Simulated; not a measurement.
# HfLi2F6, Hartree-Fock: a self-consistent calculation at fixed positions

Program: an electronic-structure code (development build), plane waves with its own PAW datasets. The cell is strained, with displaced atoms. It was generated, and needn't be a real material.

## Input

Lengths are in Å, energies in eV and positions fractional. Keys for the starting density, mixing and convergence are left out.

```yaml
crystal:
  lattice:
    - [2.415986, 4.231513, 0.039521]
    - [-2.445246, 4.248407, 0.040146]
    - [-0.000584, 0.042946, 4.543401]
  atoms:
    - { symbol: Hf, position: [0.991685, 0.980064, 0.000204] }
    - { symbol: Li, position: [0.329996, 0.359129, 0.497217] }
    - { symbol: Li, position: [0.688836, 0.574745, 0.458521] }
    - { symbol: F, position: [0.973461, 0.385104, 0.263081] }
    - { symbol: F, position: [0.642606, 0.011873, 0.226394] }
    - { symbol: F, position: [0.303093, 0.635744, 0.194236] }
    - { symbol: F, position: [0.59611, 0.336211, 0.754671] }
    - { symbol: F, position: [0.30832, 0.004222, 0.772494] }
    - { symbol: F, position: [0.008661, 0.69485, 0.765122] }
kpoints:
  mp_grid: { grid: [3, 3, 2], shift: [0, 0, 0] }
magnetization:
  spin_polarized: false
scf:
  occupations: { method: fermi_dirac }
hamiltonian:
  pseudopotentials: { kind: paw }
  xc: hf
basis:
  ecutwfc: 420
```

## Result

The hybrid ran on the mesh above. Its free energy and density were then corrected to a 4×4×4 mesh, by adding the change that a PBE run showed between the two meshes.

- Free energy: -20815.1161 eV per cell, -2312.7907 eV per atom (its zero depends on the PAW datasets)
- Valence electrons: 74
- k-points at the start of the run: 10
- Spin: not polarised

Electrons near each atom are the smooth valence density's integral over a sphere (radii in Å: Hf 1.40, Li 1.40, F 0.96). The spheres may overlap, only waves up to 11 Å⁻¹ are summed, and the values aren't ionic charges.

| Atom | Electrons |
|---|---|
| Hf 1 | 25.17 |
| Li 2 | 4.25 |
| Li 3 | 4.89 |
| F 4 | 6.91 |
| F 5 | 6.93 |
| F 6 | 6.99 |
| F 7 | 6.90 |
| F 8 | 6.93 |
| F 9 | 7.05 |

Long-wave Fourier components of the smooth valence density, as its integral over the cell times exp(-iG·r), in electrons:

| h k l | d, Å | Re | Im |
|---|---|---|---|
| 0 0 1 | 4.543 | 20.9 | -0.25 |
| 1 1 0 | 4.239 | 18.8 | 8.96 |
| 0 1 0 | 4.230 | 15.2 | 2.22 |
| 1 0 0 | 4.205 | 17.4 | -1.45 |
| 1 1 1 | 3.129 | 18.8 | 8.16 |
| 0 1 1 | 3.111 | 20.5 | 8.36 |
| 1 0 1 | 3.100 | 20.7 | -2.38 |
| 0 1 -1 | 3.081 | 20.9 | 1.51 |
| 1 0 -1 | 3.072 | 14.4 | 0.20 |
| 1 1 -1 | 3.071 | 20.1 | 1.47 |
| 1 2 0 | 2.451 | 3.16 | 4.55 |
| 2 1 0 | 2.436 | 4.56 | -1.21 |
| 1 -1 0 | 2.431 | 3.90 | -5.49 |
| 0 0 2 | 2.271 | -9.13 | -0.30 |

This state isn't known to be the ground state.
